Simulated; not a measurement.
# Pb3Yb, PBEsol with spin-orbit coupling: a self-consistent calculation at fixed positions

Program: an electronic-structure code (development build), plane waves with its own PAW datasets. The cell is strained, with displaced atoms. It was generated, and needn't be a real material.

## Input

Lengths are in Å, energies in eV and positions fractional. Keys for the starting density, mixing and convergence are left out.

```yaml
crystal:
  lattice:
    - [5.000286, 0.023868, -0.022887]
    - [0.023868, 4.757442, -0.001365]
    - [-0.022887, -0.001365, 5.057514]
  atoms:
    - { symbol: Pb, position: [0.986214, 0.504617, 0.52857] }
    - { symbol: Pb, position: [0.497284, 0.968018, 0.497498] }
    - { symbol: Pb, position: [0.502265, 0.508053, 0.992381] }
    - { symbol: Yb, position: [0.012334, 0.973421, 0.029851], spin: 1, spin_axis: [-0.00453, -0.00027, 0.99999] }
kpoints:
  mp_grid: { grid: [4, 4, 4], shift: [0.5, 0.5, 0.0] }
magnetization:
  noncollinear: true
  spin_orbit: true
scf:
  occupations: { method: fermi_dirac }
hamiltonian:
  pseudopotentials: { kind: paw_fr }
  xc: pbesol
basis:
  ecutwfc: 420
```

## Result

- Free energy: -49071.6334 eV per cell, -12267.9083 eV per atom (its zero depends on the PAW datasets)
- Energy extrapolated to zero smearing: -49071.5542 eV per cell
- Valence electrons: 66
- k-points at the start of the run: 64
- Spin: spinor wavefunctions, with every site's spin moment under 0.01 μB

Electrons near each atom are the smooth valence density's integral over a sphere (radii in Å: Pb 1.40, Yb 1.40). The spheres may overlap, only waves up to 11 Å⁻¹ are summed, and the values aren't ionic charges.

| Atom | Electrons |
|---|---|
| Pb 1 | 12.07 |
| Pb 2 | 12.06 |
| Pb 3 | 12.07 |
| Yb 4 | 21.93 |

Long-wave Fourier components of the smooth valence density, as its integral over the cell times exp(-iG·r), in electrons:

| h k l | d, Å | Re | Im |
|---|---|---|---|
| 0 0 1 | 5.057 | 9.28 | -1.51 |
| 1 0 0 | 5.000 | 9.36 | -0.67 |
| 0 1 0 | 4.757 | 8.92 | 6.31 |
| 1 0 -1 | 3.572 | 9.31 | 0.21 |
| 1 0 1 | 3.540 | 8.49 | -3.88 |
| 0 1 -1 | 3.466 | 8.04 | 6.72 |
| 0 1 1 | 3.464 | 9.07 | -3.94 |
| 1 1 0 | 3.463 | 9.18 | -1.31 |
| 1 -1 0 | 3.430 | 8.69 | -3.40 |
| 1 1 -1 | 2.866 | 36.3 | 6.67 |
| 1 1 1 | 2.849 | 36.7 | -0.90 |
| 1 -1 -1 | 2.846 | 36.6 | -0.34 |
| 1 -1 1 | 2.831 | 35.2 | -7.67 |
| 0 0 2 | 2.529 | 31.5 | -6.72 |

This state isn't known to be the ground state.
